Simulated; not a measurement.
# SiV3, PBE: a self-consistent calculation at fixed positions

Program: an electronic-structure code (development build), plane waves with its own PAW datasets. The cell is a known structure type with other elements put in, at an estimated volume. It was generated, and needn't be a real material.

## Input

Lengths are in Å, energies in eV and positions fractional. Keys for the starting density, mixing and convergence are left out.

```yaml
crystal:
  lattice:
    - [4.055206, 0.0, 0.0]
    - [0.0, 4.055206, 0.0]
    - [0.0, 0.0, 4.055206]
  atoms:
    - { symbol: Si, position: [0.0, 0.0, 0.0] }
    - { symbol: V, position: [0.0, 0.5, 0.5] }
    - { symbol: V, position: [0.5, 0.0, 0.5] }
    - { symbol: V, position: [0.5, 0.5, 0.0] }
kpoints:
  mp_grid: { grid: [5, 5, 5], shift: [0.0, 0.0, 0.0] }
magnetization:
  spin_polarized: false
scf:
  occupations: { method: fermi_dirac }
  lower_state_search: "off"
hamiltonian:
  pseudopotentials: { kind: paw }
  xc: pbe
basis:
  ecutwfc: 420
```

## Result

- Free energy: -9372.9602 eV per cell, -2343.2401 eV per atom (its zero depends on the PAW datasets)
- Energy extrapolated to zero smearing: -9372.8779 eV per cell
- Valence electrons: 43
- k-points at the start of the run: 10
- Spin: not polarised

Electrons near each atom are the smooth valence density's integral over a sphere (radii in Å: Si 1.40, V 1.40). The spheres may overlap, only waves up to 11 Å⁻¹ are summed, and the values aren't ionic charges.

| Atom | Electrons |
|---|---|
| Si 1 | 3.26 |
| V 2 | 11.98 |
| V 3 | 11.98 |
| V 4 | 11.98 |

Long-wave Fourier components of the smooth valence density, as its integral over the cell times exp(-iG·r), in electrons:

| h k l | d, Å | Re | Im |
|---|---|---|---|
| 0 0 1 | 4.055 | -8.03 | 0.00 |
| 0 1 0 | 4.055 | -8.03 | 0.00 |
| 1 0 0 | 4.055 | -8.03 | 0.00 |
| 0 1 1 | 2.868 | -7.04 | 0.00 |
| 0 1 -1 | 2.868 | -7.04 | 0.00 |
| 1 0 1 | 2.868 | -7.04 | 0.00 |
| 1 0 -1 | 2.868 | -7.04 | 0.00 |
| 1 1 0 | 2.868 | -7.04 | 0.00 |
| 1 -1 0 | 2.868 | -7.04 | 0.00 |
| 1 1 1 | 2.341 | 20.4 | 0.00 |
| 1 1 -1 | 2.341 | 20.4 | 0.00 |
| 1 -1 1 | 2.341 | 20.4 | 0.00 |
| 1 -1 -1 | 2.341 | 20.4 | 0.00 |
| 0 0 2 | 2.028 | 17.2 | 0.00 |

This state isn't known to be the ground state.
